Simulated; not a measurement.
# Sr2TiO3, HSE06: a self-consistent calculation at fixed positions

Program: an electronic-structure code (development build), plane waves with its own PAW datasets. The cell is a known structure type with other elements put in, at an estimated volume. It was generated, and needn't be a real material.

## Input

Lengths are in Å, energies in eV and positions fractional. Keys for the starting density, mixing and convergence are left out.

```yaml
crystal:
  lattice:
    - [0.0, 3.582447, 0.0]
    - [4.013069, 0.0, 0.0]
    - [2.006534, 1.791224, -6.489648]
  atoms:
    - { symbol: Sr, position: [0.355, 0.355, 0.29] }
    - { symbol: Sr, position: [0.645, 0.645, 0.71] }
    - { symbol: Ti, position: [0.0, 0.0, 0.0], spin: 1.0 }
    - { symbol: O, position: [0.0, 0.5, 0.0] }
    - { symbol: O, position: [0.16, 0.16, 0.68] }
    - { symbol: O, position: [0.84, 0.84, 0.32] }
kpoints:
  mp_grid: { grid: [5, 5, 3], shift: [0, 0, 0] }
magnetization:
  spin_polarized: true
scf:
  occupations: { method: fermi_dirac, width: 0.017 }
hamiltonian:
  pseudopotentials: { kind: paw }
  xc: hse06
basis:
  ecutwfc: 420
```

## Result

- Free energy: -11302.8481 eV per cell, -1883.8080 eV per atom (its zero depends on the PAW datasets)
- Energy extrapolated to zero smearing: -11302.8481 eV per cell
- Valence electrons: 50
- k-points at the start of the run: 38
- Spin: collinear, with every site's spin moment under 0.01 μB

Electrons near each atom are the smooth valence density's integral over a sphere (radii in Å: Sr 1.40, Ti 1.40, O 0.95). The spheres may overlap, only waves up to 11 Å⁻¹ are summed, and the values aren't ionic charges.

| Atom | Electrons |
|---|---|
| Sr 1 | 8.10 |
| Sr 2 | 8.10 |
| Ti 3 | 11.18 |
| O 4 | 5.76 |
| O 5 | 5.67 |
| O 6 | 5.67 |

Long-wave Fourier components of the smooth valence density, as its integral over the cell times exp(-iG·r), in electrons:

| h k l | d, Å | Re | Im |
|---|---|---|---|
| 0 0 1 | 6.490 | 7.31 | 0.00 |
| 0 1 0 | 3.834 | 1.69 | 0.00 |
| 0 1 1 | 3.834 | 1.69 | 0.00 |
| 1 0 0 | 3.453 | 11.3 | 0.00 |
| 1 0 1 | 3.453 | 11.3 | 0.00 |
| 0 0 2 | 3.245 | -2.59 | 0.00 |
| 0 1 2 | 2.942 | 2.03 | 0.00 |
| 0 1 -1 | 2.942 | 2.03 | 0.00 |
| 1 0 -1 | 2.759 | 9.99 | 0.00 |
| 1 0 2 | 2.759 | 9.99 | 0.00 |
| 1 1 1 | 2.672 | 18.7 | 0.00 |
| 1 -1 0 | 2.672 | 18.7 | 0.00 |
| 1 1 0 | 2.471 | -3.12 | 0.00 |
| 1 1 2 | 2.471 | -3.12 | 0.00 |

This state isn't known to be the ground state. A hybrid can settle in a wrong state on a partly filled d or f shell, so these values are doubtful.
